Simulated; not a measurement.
# LuFe2O4, r2SCAN +U: a self-consistent calculation at fixed positions

Program: an electronic-structure code (development build), plane waves with its own PAW datasets. The cell matches entry 9007824 of the Crystallography Open Database, at 1.022 times its volume per atom.

## Input

Lengths are in Å, energies in eV and positions fractional. Keys for the starting density, mixing and convergence are left out.

```yaml
crystal:
  lattice:
    - [1.73282166, 1.00044942, 8.48800575]
    - [-1.73282166, 1.00044942, 8.48800575]
    - [0.0, -2.00088876, 8.48800575]
  atoms:
    - { symbol: Lu, position: [0.0, 0.0, 0.0] }
    - { symbol: Fe, position: [0.21518, 0.21518, 0.21518] }
    - { symbol: Fe, position: [0.78482, 0.78482, 0.78482] }
    - { symbol: O, position: [0.1281, 0.1281, 0.1281] }
    - { symbol: O, position: [0.8719, 0.8719, 0.8719] }
    - { symbol: O, position: [0.2926, 0.2926, 0.2926] }
    - { symbol: O, position: [0.7074, 0.7074, 0.7074] }
kpoints:
  mp_grid: { grid: [6, 6, 6], shift: [0.0, 0.0, 0.0] }
magnetization:
  spin_polarized: true
scf:
  occupations: { method: fermi_dirac }
hamiltonian:
  pseudopotentials: { kind: paw }
  xc: r2scan
  hubbard:
    projectors: all-electron-ortho-atomic
    sites: [{ species: Fe, l: d, u_eff: 6.69 }]
basis:
  ecutwfc: 500
```

## Result

- Free energy: -25991.6237 eV per cell, -3713.0891 eV per atom (its zero depends on the PAW datasets)
- Energy extrapolated to zero smearing: -25991.6114 eV per cell
- Valence electrons: 81
- k-points at the start of the run: 112 (the crystal's symmetry wasn't imposed)
- Spin: collinear
- Total spin moment of the cell: about 9.0 μB

Electrons near each atom are the smooth valence density's integral over a sphere (radii in Å: Lu 1.40, Fe 1.40, O 0.95). The spheres may overlap, only waves up to 11 Å⁻¹ are summed, and the values aren't ionic charges. The spin moments are the program's own, from other spheres that don't overlap.

| Atom | Electrons | Spin moment, μB |
|---|---|---|
| Lu 1 | 23.04 | 0.01 |
| Fe 2 | 15.52 | 3.73 |
| Fe 3 | 15.52 | 3.73 |
| O 4 | 5.76 | 0.26 |
| O 5 | 5.76 | 0.26 |
| O 6 | 5.80 | 0.05 |
| O 7 | 5.80 | 0.05 |

Long-wave Fourier components of the smooth valence density, as its integral over the cell times exp(-iG·r), in electrons:

| h k l | d, Å | Re | Im |
|---|---|---|---|
| 1 1 1 | 8.488 | 4.79 | 0.00 |
| 2 2 2 | 4.244 | 15.1 | 0.00 |
| 0 0 1 | 2.981 | 25.9 | 0.00 |
| 0 1 0 | 2.981 | 25.9 | 0.00 |
| 1 0 0 | 2.981 | 25.9 | 0.00 |
| 1 1 0 | 2.921 | -11.2 | 0.00 |
| 0 1 1 | 2.921 | -11.2 | 0.00 |
| 1 0 1 | 2.921 | -11.2 | 0.00 |
| 3 3 3 | 2.829 | 35.9 | 0.00 |
| 1 1 2 | 2.715 | 25.4 | 0.00 |
| 1 2 1 | 2.715 | 25.4 | 0.00 |
| 2 1 1 | 2.715 | 25.3 | 0.00 |
| 2 2 1 | 2.586 | 20.7 | 0.00 |
| 1 2 2 | 2.586 | 20.7 | 0.00 |

This state isn't known to be the ground state.
